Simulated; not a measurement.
# F3KMn, PBEsol with spin-orbit coupling: a self-consistent calculation at fixed positions

Program: an electronic-structure code (development build), plane waves with its own PAW datasets. The cell is strained, with displaced atoms. It was generated, and needn't be a real material.

## Input

Lengths are in Å, energies in eV and positions fractional. Keys for the starting density, mixing and convergence are left out.

```yaml
crystal:
  lattice:
    - [4.184604, 0.136333, 0.118639]
    - [0.136333, 4.257578, -0.03062]
    - [0.118639, -0.03062, 4.376314]
  atoms:
    - { symbol: F, position: [0.508298, 0.017121, 0.997816] }
    - { symbol: F, position: [0.980013, 0.5066, 0.996629] }
    - { symbol: F, position: [0.977603, 0.00072, 0.520937] }
    - { symbol: K, position: [0.523836, 0.483376, 0.506717] }
    - { symbol: Mn, position: [0.008285, 0.979031, 0.004604], spin: 4.5, spin_axis: [0.99907, 0.03255, 0.02832] }
kpoints:
  mp_grid: { grid: [4, 4, 4], shift: [0.0, 0.5, 0.0] }
magnetization:
  noncollinear: true
  spin_orbit: true
scf:
  occupations: { method: fermi_dirac }
hamiltonian:
  pseudopotentials: { kind: paw_fr }
  xc: pbesol
basis:
  ecutwfc: 420
```

## Result

- Free energy: -7790.2089 eV per cell, -1558.0418 eV per atom (its zero depends on the PAW datasets)
- Energy extrapolated to zero smearing: -7790.2089 eV per cell
- Valence electrons: 45
- k-points at the start of the run: 64
- Spin: spinor wavefunctions
- Total spin moment of the cell: about (5.0, 0.2, 0.1) μB

Electrons near each atom are the smooth valence density's integral over a sphere (radii in Å: F 0.96, K 1.40, Mn 1.40). The spheres may overlap, only waves up to 11 Å⁻¹ are summed, and the values aren't ionic charges. The spin moments are the program's own, under a smooth weight round each atom that overlaps its neighbours', so an atom can show some of a neighbour's spin and they needn't add up to the total.

| Atom | Electrons | Spin moment (x, y, z), μB |
|---|---|---|
| F 1 | 6.70 | 0.32, 0.01, 0.01 |
| F 2 | 6.69 | 0.31, 0.01, 0.01 |
| F 3 | 6.68 | 0.25, 0.01, 0.01 |
| K 4 | 7.81 | 0.00, 0.00, 0.00 |
| Mn 5 | 14.12 | 4.28, 0.14, 0.12 |

Long-wave Fourier components of the smooth valence density, as its integral over the cell times exp(-iG·r), in electrons:

| h k l | d, Å | Re | Im |
|---|---|---|---|
| 0 0 1 | 4.371 | 12.0 | 0.99 |
| 0 1 0 | 4.250 | 11.8 | 0.46 |
| 1 0 0 | 4.173 | 11.8 | 2.34 |
| 1 0 1 | 3.107 | 9.89 | -0.86 |
| 1 1 0 | 3.080 | 10.0 | 1.78 |
| 0 1 -1 | 3.073 | 9.82 | 1.40 |
| 0 1 1 | 3.022 | 9.84 | 1.73 |
| 1 0 -1 | 2.937 | 9.83 | -1.31 |
| 1 -1 0 | 2.885 | 9.27 | -3.50 |
| 1 1 1 | 2.553 | -9.78 | 1.03 |
| 1 1 -1 | 2.484 | -9.38 | 0.26 |
| 1 -1 1 | 2.466 | -9.44 | -2.06 |
| 1 -1 -1 | 2.354 | -8.80 | -2.71 |
| 0 0 2 | 2.185 | 24.6 | -1.61 |

This state isn't known to be the ground state.
